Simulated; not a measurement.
# B3RhSr, revPBE with spin-orbit coupling: a self-consistent calculation at fixed positions

Program: an electronic-structure code (development build), plane waves with its own PAW datasets. The cell is a known structure type with other elements put in, at an estimated volume. It was generated, and needn't be a real material.

## Input

Lengths are in Å, energies in eV and positions fractional. Keys for the starting density, mixing and convergence are left out.

```yaml
crystal:
  lattice:
    - [0.0, 3.862373, 0.0]
    - [3.862373, 0.0, 0.0]
    - [1.931187, 1.931187, -4.432766]
  atoms:
    - { symbol: B, position: [0.75, 0.25, 0.5] }
    - { symbol: B, position: [0.25, 0.75, 0.5] }
    - { symbol: B, position: [0.429, 0.429, 0.142] }
    - { symbol: Rh, position: [0.659, 0.659, 0.682] }
    - { symbol: Sr, position: [0.0, 0.0, 0.0] }
kpoints:
  mp_grid: { grid: [5, 5, 4], shift: [0.5, 0.5, 0.5] }
magnetization:
  noncollinear: true
  spin_orbit: true
scf:
  occupations: { method: gaussian, width: 0.0162 }
hamiltonian:
  pseudopotentials: { kind: paw_fr }
  xc: revpbe
basis:
  ecutwfc: 420
```

## Result

- Free energy: -10427.1271 eV per cell, -2085.4254 eV per atom (its zero depends on the PAW datasets)
- Energy extrapolated to zero smearing: -10427.1267 eV per cell
- Valence electrons: 36
- k-points at the start of the run: 30
- Spin: spinor wavefunctions, with every site's spin moment under 0.01 μB

Electrons near each atom are the smooth valence density's integral over a sphere (radii in Å: B 1.15, Rh 1.40, Sr 1.40). The spheres may overlap, only waves up to 11 Å⁻¹ are summed, and the values aren't ionic charges.

| Atom | Electrons |
|---|---|
| B 1 | 2.64 |
| B 2 | 2.64 |
| B 3 | 2.56 |
| Rh 4 | 16.95 |
| Sr 5 | 8.30 |

Long-wave Fourier components of the smooth valence density, as its integral over the cell times exp(-iG·r), in electrons:

| h k l | d, Å | Re | Im |
|---|---|---|---|
| 0 0 1 | 4.433 | -1.62 | 10.8 |
| 0 1 0 | 3.541 | -2.45 | 9.46 |
| 0 1 1 | 3.541 | -2.45 | -9.46 |
| 1 0 1 | 3.541 | -2.45 | -9.46 |
| 1 0 0 | 3.541 | -2.45 | 9.46 |
| 1 1 1 | 2.731 | 12.8 | 0.00 |
| 1 -1 0 | 2.731 | 12.8 | 0.00 |
| 0 1 -1 | 2.347 | 11.3 | 0.41 |
| 1 0 -1 | 2.347 | 11.3 | 0.41 |
| 0 1 2 | 2.347 | 11.3 | -0.41 |
| 1 0 2 | 2.347 | 11.3 | -0.41 |
| 1 1 0 | 2.325 | 1.76 | -6.82 |
| 1 1 2 | 2.325 | 1.77 | 6.83 |
| 1 -1 1 | 2.325 | 1.76 | 6.83 |

This state isn't known to be the ground state.
